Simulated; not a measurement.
# Ru2As4, PBE with spin-orbit coupling: a self-consistent calculation at fixed positions

Program: an electronic-structure code (development build), plane waves with its own PAW datasets. The cell is strained, with displaced atoms. It was generated, and needn't be a real material.

## Input

Lengths are in Å, energies in eV and positions fractional. Keys for the starting density, mixing and convergence are left out.

```yaml
crystal:
  lattice:
    - [5.228834, 0.013854, -0.004072]
    - [0.015782, 5.947055, 0.000459]
    - [-0.002227, 0.00022, 2.862966]
  atoms:
    - { symbol: Ru, position: [0.004407, 0.978583, 0.955129], spin: 2, spin_axis: [-0.00078, 8.0e-05, 1.0] }
    - { symbol: Ru, position: [0.534427, 0.472456, 0.501966], spin: 2, spin_axis: [-0.00078, 8.0e-05, 1.0] }
    - { symbol: As, position: [0.170163, 0.411656, 0.000457] }
    - { symbol: As, position: [0.782829, 0.687437, 0.991733] }
    - { symbol: As, position: [0.677184, 0.134511, 0.403681] }
    - { symbol: As, position: [0.357701, 0.851641, 0.399061] }
kpoints:
  mp_grid: { grid: [4, 3, 6], shift: [0.0, 0.5, 0.5] }
magnetization:
  noncollinear: true
  spin_orbit: true
scf:
  occupations: { method: fermi_dirac, width: 0.0109 }
hamiltonian:
  pseudopotentials: { kind: paw_fr }
  xc: pbe
basis:
  ecutwfc: 420
```

## Result

- Free energy: -31184.0394 eV per cell, -5197.3399 eV per atom (its zero depends on the PAW datasets)
- Energy extrapolated to zero smearing: -31184.0391 eV per cell
- Valence electrons: 92
- k-points at the start of the run: 72
- Spin: spinor wavefunctions, with every site's spin moment under 0.01 μB

Electrons near each atom are the smooth valence density's integral over a sphere (radii in Å: Ru 1.40, As 1.40). The spheres may overlap, only waves up to 11 Å⁻¹ are summed, and the values aren't ionic charges.

| Atom | Electrons |
|---|---|
| Ru 1 | 15.90 |
| Ru 2 | 16.04 |
| As 3 | 14.29 |
| As 4 | 15.04 |
| As 5 | 14.82 |
| As 6 | 14.55 |

Long-wave Fourier components of the smooth valence density, as its integral over the cell times exp(-iG·r), in electrons:

| h k l | d, Å | Re | Im |
|---|---|---|---|
| 0 1 0 | 5.947 | 0.42 | 5.43 |
| 1 0 0 | 5.229 | -4.55 | 5.32 |
| 1 1 0 | 3.937 | 9.32 | 3.85 |
| 1 -1 0 | 3.917 | 9.94 | 2.14 |
| 0 2 0 | 2.974 | 11.6 | 7.40 |
| 0 0 1 | 2.863 | 3.19 | -8.14 |
| 2 0 0 | 2.614 | -4.67 | -6.25 |
| 1 2 0 | 2.591 | 30.5 | -6.53 |
| 0 1 1 | 2.580 | -4.53 | 1.23 |
| 0 1 -1 | 2.579 | -3.93 | 10.4 |
| 1 -2 0 | 2.579 | -24.4 | -7.81 |
| 1 0 -1 | 2.513 | 29.5 | -9.74 |
| 1 0 1 | 2.510 | 29.4 | 5.71 |
| 2 1 0 | 2.398 | -16.1 | 5.54 |

This state isn't known to be the ground state.
